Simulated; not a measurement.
# TmPd3Si, PBE: a self-consistent calculation at fixed positions

Program: an electronic-structure code (development build), plane waves with its own PAW datasets. The cell is a known structure type with other elements put in, then strained and with its atoms displaced. It was generated, and needn't be a real material.

## Input

Lengths are in Å, energies in eV and positions fractional. Keys for the starting density, mixing and convergence are left out.

```yaml
crystal:
  lattice:
    - [4.391017, 0.065152, 0.045569]
    - [0.065152, 4.394466, -0.000139]
    - [0.045569, -0.000139, 4.438855]
  atoms:
    - { symbol: Tm, position: [0.997445, 0.003166, 0.996366] }
    - { symbol: Pd, position: [0.998746, 0.498525, 0.492408] }
    - { symbol: Pd, position: [0.497972, 0.012269, 0.509876] }
    - { symbol: Pd, position: [0.49436, 0.502539, 0.998435] }
    - { symbol: Si, position: [0.47728, 0.476643, 0.497255] }
kpoints:
  mp_grid: { grid: [4, 4, 4], shift: [0.0, 0.5, 0.0] }
magnetization:
  spin_polarized: false
scf:
  occupations: { method: fermi_dirac }
  lower_state_search: "off"
hamiltonian:
  pseudopotentials: { kind: paw }
  xc: pbe
basis:
  ecutwfc: 420
```

## Result

- Free energy: -34467.7674 eV per cell, -6893.5535 eV per atom (its zero depends on the PAW datasets)
- Energy extrapolated to zero smearing: -34467.5300 eV per cell
- Valence electrons: 81
- k-points at the start of the run: 32
- Spin: not polarised

Electrons near each atom are the smooth valence density's integral over a sphere (radii in Å: Tm 1.40, Pd 1.40, Si 1.40). The spheres may overlap, only waves up to 11 Å⁻¹ are summed, and the values aren't ionic charges.

| Atom | Electrons |
|---|---|
| Tm 1 | 20.80 |
| Pd 2 | 17.65 |
| Pd 3 | 17.67 |
| Pd 4 | 17.60 |
| Si 5 | 5.24 |

Long-wave Fourier components of the smooth valence density, as its integral over the cell times exp(-iG·r), in electrons:

| h k l | d, Å | Re | Im |
|---|---|---|---|
| 0 0 1 | 4.438 | 1.99 | 0.74 |
| 0 1 0 | 4.393 | 1.92 | -1.75 |
| 1 0 0 | 4.389 | 2.00 | -0.62 |
| 1 0 1 | 3.153 | 5.31 | -0.96 |
| 1 1 0 | 3.152 | 5.28 | 1.16 |
| 0 1 -1 | 3.123 | 5.25 | -0.47 |
| 0 1 1 | 3.121 | 5.36 | 2.72 |
| 1 0 -1 | 3.089 | 5.23 | 1.13 |
| 1 -1 0 | 3.060 | 5.25 | 0.12 |
| 1 1 1 | 2.587 | 44.2 | -0.32 |
| 1 1 -1 | 2.553 | 43.8 | -0.84 |
| 1 -1 1 | 2.537 | 43.5 | 2.19 |
| 1 -1 -1 | 2.502 | 42.8 | 1.63 |
| 0 0 2 | 2.219 | 38.5 | 0.52 |

This state isn't known to be the ground state.
